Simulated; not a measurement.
# Gd2Cr2O8, PBE: a self-consistent calculation at fixed positions

Program: an electronic-structure code (development build), plane waves with its own PAW datasets. The cell is strained, with displaced atoms. It was generated, and needn't be a real material.

## Input

Lengths are in Å, energies in eV and positions fractional. Keys for the starting density, mixing and convergence are left out.

```yaml
crystal:
  lattice:
    - [-3.620808, 3.5588, 3.178991]
    - [3.517805, -3.594676, 3.102414]
    - [3.61042, 3.584288, -3.219916]
  atoms:
    - { symbol: Gd, position: [0.000741, 0.000908, 0.002946] }
    - { symbol: Gd, position: [0.768628, 0.265446, 0.508562] }
    - { symbol: Cr, position: [0.496978, 0.50078, 0.003055] }
    - { symbol: Cr, position: [0.250274, 0.740592, 0.506669] }
    - { symbol: O, position: [0.508587, 0.323378, 0.173626] }
    - { symbol: O, position: [0.087195, 0.397963, 0.32375] }
    - { symbol: O, position: [0.150817, 0.340147, 0.815316] }
    - { symbol: O, position: [0.079466, 0.767029, 0.684404] }
    - { symbol: O, position: [0.235318, 0.915856, 0.316677] }
    - { symbol: O, position: [0.672054, 0.491187, 0.816008] }
    - { symbol: O, position: [0.599475, 0.921004, 0.686623] }
    - { symbol: O, position: [0.676647, 0.861645, 0.192469] }
kpoints:
  mp_grid: { grid: [4, 4, 4], shift: [0.5, 0.0, 0.0] }
magnetization:
  spin_polarized: false
scf:
  occupations: { method: fermi_dirac }
  lower_state_search: "off"
hamiltonian:
  pseudopotentials: { kind: paw }
  xc: pbe
basis:
  ecutwfc: 420
```

## Result

- Free energy: -29955.8315 eV per cell, -2496.3193 eV per atom (its zero depends on the PAW datasets)
- Energy extrapolated to zero smearing: -29955.0006 eV per cell
- Valence electrons: 112
- k-points at the start of the run: 32
- Spin: not polarised

Electrons near each atom are the smooth valence density's integral over a sphere (radii in Å: Gd 1.40, Cr 1.40, O 0.95). The spheres may overlap, only waves up to 11 Å⁻¹ are summed, and the values aren't ionic charges.

| Atom | Electrons |
|---|---|
| Gd 1 | 15.90 |
| Gd 2 | 15.93 |
| Cr 3 | 16.20 |
| Cr 4 | 16.42 |
| O 5 | 5.73 |
| O 6 | 5.80 |
| O 7 | 5.75 |
| O 8 | 5.72 |
| O 9 | 5.66 |
| O 10 | 5.68 |
| O 11 | 5.74 |
| O 12 | 5.72 |

Long-wave Fourier components of the smooth valence density, as the integral over the cell of the density times exp(-iG·r), in electrons:

| h k l | d, Å | Re | Im |
|---|---|---|---|
| 1 -1 0 | 5.053 | -0.12 | 1.32 |
| 0 0 1 | 5.037 | -0.11 | 0.99 |
| 1 0 -1 | 4.790 | -0.84 | -0.79 |
| 0 1 -1 | 4.743 | 2.65 | 1.31 |
| 1 0 0 | 4.689 | 2.37 | 0.01 |
| 0 1 0 | 4.636 | -1.06 | -0.54 |
| 1 -1 1 | 3.571 | 50.7 | -2.79 |
| 1 -1 -1 | 3.563 | 50.2 | 0.43 |
| 1 1 -1 | 3.139 | -0.16 | 1.75 |
| 1 0 -2 | 2.880 | -4.80 | -6.46 |
| 2 -1 -1 | 2.874 | -5.47 | -6.32 |
| 0 1 -2 | 2.872 | -6.81 | 5.05 |
| 2 -1 0 | 2.854 | -6.13 | 5.53 |
| 1 -2 1 | 2.844 | -6.47 | -5.99 |

This state isn't known to be the ground state. Spin polarisation was switched off, and a magnetic state may lie much lower.
